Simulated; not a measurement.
# Sr2InReO6, r2SCAN: a self-consistent calculation at fixed positions

Program: an electronic-structure code (development build), plane waves with its own PAW datasets. The cell is a known structure type with other elements put in, then strained and with its atoms displaced. It was generated, and needn't be a real material.

## Input

Lengths are in Å, energies in eV and positions fractional. Keys for the starting density, mixing and convergence are left out.

```yaml
crystal:
  lattice:
    - [-2.917227, 2.792183, 4.020897]
    - [2.806988, -2.970999, 4.07845]
    - [2.941668, 2.995442, -4.147485]
  atoms:
    - { symbol: Sr, position: [0.272783, 0.715691, 0.528705] }
    - { symbol: Sr, position: [0.784883, 0.236607, 0.515677] }
    - { symbol: In, position: [0.093474, 0.992294, 0.069274] }
    - { symbol: Re, position: [0.436696, 0.471335, 0.95876] }
    - { symbol: O, position: [0.231825, 0.310552, 0.025105] }
    - { symbol: O, position: [0.741924, 0.698972, 0.927495] }
    - { symbol: O, position: [0.217286, 0.218582, 0.459605] }
    - { symbol: O, position: [0.263433, 0.767108, 0.945352] }
    - { symbol: O, position: [0.864943, 0.841312, 0.57638] }
    - { symbol: O, position: [0.750551, 0.250214, 0.010636] }
kpoints:
  mp_grid: { grid: [4, 4, 5], shift: [0.5, 0.5, 0.5] }
magnetization:
  spin_polarized: false
scf:
  occupations: { method: fermi_dirac }
  lower_state_search: "off"
hamiltonian:
  pseudopotentials: { kind: paw }
  xc: r2scan
basis:
  ecutwfc: 500
```

## Result

- Free energy: -27013.3274 eV per cell, -2701.3327 eV per atom (its zero depends on the PAW datasets)
- Energy extrapolated to zero smearing: -27013.2368 eV per cell
- Valence electrons: 84
- k-points at the start of the run: 40
- Spin: not polarised

Electrons near each atom are the smooth valence density's integral over a sphere (radii in Å: Sr 1.40, In 1.40, Re 1.40, O 0.95). The spheres may overlap, only waves up to 11 Å⁻¹ are summed, and the values aren't ionic charges.

| Atom | Electrons |
|---|---|
| Sr 1 | 8.10 |
| Sr 2 | 8.06 |
| In 3 | 13.35 |
| Re 4 | 13.91 |
| O 5 | 5.82 |
| O 6 | 5.67 |
| O 7 | 5.98 |
| O 8 | 6.00 |
| O 9 | 5.62 |
| O 10 | 5.58 |

Long-wave Fourier components of the smooth valence density, as the integral over the cell of the density times exp(-iG·r), in electrons:

| h k l | d, Å | Re | Im |
|---|---|---|---|
| 0 1 -1 | 4.806 | 1.08 | 5.49 |
| 1 0 -1 | 4.743 | -2.51 | -2.43 |
| 0 1 0 | 4.630 | -1.10 | -2.12 |
| 1 0 0 | 4.611 | 3.16 | -10.7 |
| 0 0 1 | 4.092 | 16.3 | 4.63 |
| 1 -1 0 | 4.061 | 15.3 | 1.03 |
| 1 1 -1 | 4.046 | 14.9 | -3.46 |
| 1 1 -2 | 2.950 | 13.9 | 6.34 |
| 1 -1 1 | 2.892 | 10.2 | -4.47 |
| 0 2 -1 | 2.885 | 13.6 | 9.89 |
| 1 -1 -1 | 2.873 | 13.1 | -2.98 |
| 2 0 -1 | 2.848 | 10.7 | -3.93 |
| 1 1 0 | 2.809 | 16.0 | 1.41 |
| 0 1 -2 | 2.505 | -0.69 | 5.00 |

This state isn't known to be the ground state.
